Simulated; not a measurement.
# Au3SrSi2RbF3, a composed functional: a self-consistent calculation at fixed positions

Program: an electronic-structure code (development build), plane waves with its own PAW datasets. The cell is a stack of two films. It was generated, and needn't be a real material.

## Input

Lengths are in Å, energies in eV and positions fractional. Keys for the starting density, mixing and convergence are left out.

```yaml
crystal:
  lattice:
    - [4.503848, 0.058154, -0.087467]
    - [0.058154, 4.468316, 0.063858]
    - [-0.191831, 0.140054, 9.92417]
  atoms:
    - { symbol: Au, position: [0.49254, 0.277427, 0.192793] }
    - { symbol: Au, position: [0.064329, 0.69683, 0.18667] }
    - { symbol: Sr, position: [0.504133, 0.746584, 0.458285] }
    - { symbol: Si, position: [0.5276, 0.748118, 0.06984] }
    - { symbol: Si, position: [0.01155, 0.229146, 0.301106] }
    - { symbol: Rb, position: [0.580764, 0.166687, 0.889932] }
    - { symbol: Au, position: [0.117006, 0.736435, 0.667838] }
    - { symbol: F, position: [0.062865, 0.23797, 0.66468] }
    - { symbol: F, position: [0.087029, 0.741756, 0.883972] }
    - { symbol: F, position: [0.526442, 0.756414, 0.663719] }
kpoints:
  mp_grid: { grid: [4, 4, 2], shift: [0.0, 0.5, 0.5] }
magnetization:
  spin_polarized: false
scf:
  occupations: { method: fermi_dirac }
  lower_state_search: "off"
hamiltonian:
  pseudopotentials: { kind: paw }
  xc: { exchange: { pbe: 0.13, b88: 0.87 }, correlation: lyp }
basis:
  ecutwfc: 420
```

## Result

- Free energy: -50052.6851 eV per cell, -5005.2685 eV per atom (its zero depends on the PAW datasets)
- Energy extrapolated to zero smearing: -50052.6355 eV per cell
- Valence electrons: 105
- k-points at the start of the run: 16
- Spin: not polarised

Electrons near each atom are the smooth valence density's integral over a sphere (radii in Å: Au 1.40, Sr 1.40, Si 1.40, Rb 1.40, F 0.96). The spheres may overlap, only waves up to 11 Å⁻¹ are summed, and the values aren't ionic charges.

| Atom | Electrons |
|---|---|
| Au 1 | 18.12 |
| Au 2 | 18.08 |
| Sr 3 | 8.25 |
| Si 4 | 3.42 |
| Si 5 | 3.45 |
| Rb 6 | 7.56 |
| Au 7 | 18.14 |
| F 8 | 6.65 |
| F 9 | 6.67 |
| F 10 | 6.87 |

Long-wave Fourier components of the smooth valence density, as its integral over the cell times exp(-iG·r), in electrons:

| h k l | d, Å | Re | Im |
|---|---|---|---|
| 0 0 1 | 9.915 | 2.20 | -3.49 |
| 0 0 2 | 4.958 | -29.3 | -30.4 |
| 1 0 0 | 4.500 | 3.34 | -18.1 |
| 0 1 0 | 4.466 | -5.23 | 22.1 |
| 1 0 -1 | 4.160 | -5.60 | -8.25 |
| 0 1 1 | 4.117 | -14.1 | -2.05 |
| 1 0 1 | 4.038 | 2.74 | 14.2 |
| 0 1 -1 | 4.028 | 13.0 | -17.1 |
| 1 0 -2 | 3.399 | 1.55 | 17.2 |
| 0 1 2 | 3.367 | 13.9 | 8.10 |
| 0 0 3 | 3.305 | -6.47 | 15.7 |
| 0 1 -2 | 3.271 | -3.68 | -5.66 |
| 1 0 2 | 3.269 | -20.9 | 1.68 |
| 1 1 0 | 3.213 | 9.45 | 25.6 |

This state isn't known to be the ground state.
